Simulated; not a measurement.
# Na4Al2Te2, PBE: a self-consistent calculation at fixed positions

Program: an electronic-structure code (development build), plane waves with its own PAW datasets. The cell is a known structure type with other elements put in, at an estimated volume. It was generated, and needn't be a real material.

## Input

Lengths are in Å, energies in eV and positions fractional. Keys for the starting density, mixing and convergence are left out.

```yaml
crystal:
  lattice:
    - [5.23218, 0.0, 0.0]
    - [-2.61609, 4.531205, 0.0]
    - [0.0, 0.0, 10.46208]
  atoms:
    - { symbol: Na, position: [0.3333, 0.6667, 0.5797] }
    - { symbol: Na, position: [0.6666, 0.3333, 0.0797] }
    - { symbol: Na, position: [0.3333, 0.6667, 0.9203] }
    - { symbol: Na, position: [0.6667, 0.3334, 0.4203] }
    - { symbol: Al, position: [0.0, 0.0, 0.25] }
    - { symbol: Al, position: [0.0, 0.0, 0.75] }
    - { symbol: Te, position: [0.3333, 0.6667, 0.25] }
    - { symbol: Te, position: [0.6666, 0.3333, 0.75] }
kpoints:
  mp_grid: { grid: [4, 4, 2], shift: [0.0, 0.0, 0.0] }
magnetization:
  spin_polarized: false
scf:
  occupations: { method: fermi_dirac }
  lower_state_search: "off"
hamiltonian:
  pseudopotentials: { kind: paw }
  xc: pbe
basis:
  ecutwfc: 420
```

## Result

- Free energy: -20981.2826 eV per cell, -2622.6603 eV per atom (its zero depends on the PAW datasets)
- Energy extrapolated to zero smearing: -20981.2147 eV per cell
- Valence electrons: 74
- k-points at the start of the run: 20
- Spin: not polarised

Electrons near each atom are the smooth valence density's integral over a sphere (radii in Å: Na 1.40, Al 1.40, Te 1.40). The spheres may overlap, only waves up to 11 Å⁻¹ are summed, and the values aren't ionic charges.

| Atom | Electrons |
|---|---|
| Na 1 | 8.19 |
| Na 2 | 8.19 |
| Na 3 | 8.19 |
| Na 4 | 8.19 |
| Al 5 | 1.75 |
| Al 6 | 1.75 |
| Te 7 | 14.08 |
| Te 8 | 14.08 |

Long-wave Fourier components of the smooth valence density, as its integral over the cell times exp(-iG·r), in electrons:

| h k l | d, Å | Re | Im |
|---|---|---|---|
| 0 0 2 | 5.231 | -12.9 | 0.00 |
| 0 1 0 | 4.531 | -24.5 | 0.00 |
| 1 0 0 | 4.531 | -24.5 | -0.01 |
| 1 -1 0 | 4.531 | -24.5 | -0.01 |
| 0 1 1 | 4.158 | 8.27 | 0.00 |
| 0 1 -1 | 4.158 | -8.27 | 0.00 |
| 1 0 1 | 4.158 | -8.27 | -0.01 |
| 1 0 -1 | 4.158 | 8.26 | 0.00 |
| 1 -1 1 | 4.158 | 8.27 | 0.00 |
| 1 -1 -1 | 4.158 | -8.27 | 0.00 |
| 0 1 2 | 3.425 | 1.56 | 0.00 |
| 0 1 -2 | 3.425 | 1.57 | 0.00 |
| 1 0 2 | 3.425 | 1.57 | 0.01 |
| 1 0 -2 | 3.425 | 1.57 | 0.00 |

This state isn't known to be the ground state.
